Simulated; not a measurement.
# Li4Te2O6, r2SCAN: a self-consistent calculation at fixed positions

Program: an electronic-structure code (development build), plane waves with its own PAW datasets. The cell is a slab in vacuum. It was generated, and needn't be a real material.

## Input

Lengths are in Å, energies in eV and positions fractional. Keys for the starting density, mixing and convergence are left out.

```yaml
crystal:
  lattice:
    - [5.279768, 0.0, 0.0]
    - [0.451532, 13.226452, 0.0]
    - [0.0, 0.0, 20.29361725]
  atoms:
    - { symbol: Li, position: [0.897988, 0.075304, 0.48918102] }
    - { symbol: Li, position: [0.076985, 0.949236, 0.58114909] }
    - { symbol: Li, position: [0.575747, 0.939186, 0.50868739] }
    - { symbol: Li, position: [0.389421, 0.064207, 0.42190106] }
    - { symbol: Te, position: [0.348439, 0.16754, 0.55730023] }
    - { symbol: Te, position: [0.112717, 0.838813, 0.44094471] }
    - { symbol: O, position: [0.087598, 0.088528, 0.57173037] }
    - { symbol: O, position: [0.915611, 0.925213, 0.48925412] }
    - { symbol: O, position: [0.378832, 0.917183, 0.42773656] }
    - { symbol: O, position: [0.533142, 0.081876, 0.50752126] }
    - { symbol: O, position: [0.068052, 0.135521, 0.41885091] }
    - { symbol: O, position: [0.387105, 0.873168, 0.57536463] }
kpoints:
  mp_grid: { grid: [4, 2, 1], shift: [0.0, 0.5, 0.0] }
magnetization:
  spin_polarized: false
scf:
  occupations: { method: fermi_dirac }
  lower_state_search: "off"
hamiltonian:
  pseudopotentials: { kind: paw }
  xc: r2scan
efield:
  axis: 3
  dipole_correction: true
  amplitude: 0.211
basis:
  ecutwfc: 500
```

## Result

- Free energy: -18216.5522 eV per cell, -1518.0460 eV per atom (its zero depends on the PAW datasets)
- Energy extrapolated to zero smearing: -18216.4165 eV per cell
- Valence electrons: 80
- k-points at the start of the run: 4
- Spin: not polarised

Electrons near each atom are the smooth valence density's integral over a sphere (radii in Å: Li 1.40, Te 1.40, O 0.95). The spheres may overlap, only waves up to 11 Å⁻¹ are summed, and the values aren't ionic charges.

| Atom | Electrons |
|---|---|
| Li 1 | 3.76 |
| Li 2 | 3.41 |
| Li 3 | 4.04 |
| Li 4 | 3.43 |
| Te 5 | 14.82 |
| Te 6 | 14.71 |
| O 7 | 5.81 |
| O 8 | 5.81 |
| O 9 | 5.78 |
| O 10 | 5.85 |
| O 11 | 5.43 |
| O 12 | 5.42 |

Long-wave Fourier components of the smooth valence density, as its integral over the cell times exp(-iG·r), in electrons:

| h k l | d, Å | Re | Im |
|---|---|---|---|
| 0 0 1 | 20.294 | -73.7 | -0.57 |
| 0 1 0 | 13.226 | 55.2 | -1.41 |
| 0 1 1 | 11.081 | -44.3 | 0.84 |
| 0 1 -1 | 11.081 | -57.7 | 1.74 |
| 0 0 2 | 10.147 | 56.4 | 0.88 |
| 0 1 2 | 8.051 | 27.1 | -0.23 |
| 0 1 -2 | 8.051 | 51.9 | -1.71 |
| 0 0 3 | 6.764 | -33.0 | -0.79 |
| 0 2 0 | 6.613 | 4.83 | -0.53 |
| 0 2 1 | 6.288 | 1.38 | 0.42 |
| 0 2 -1 | 6.288 | -11.1 | 0.53 |
| 0 1 3 | 6.023 | -7.56 | -0.20 |
| 0 1 -3 | 6.023 | -40.1 | 1.36 |
| 0 2 2 | 5.540 | -6.74 | -0.18 |

This state isn't known to be the ground state.
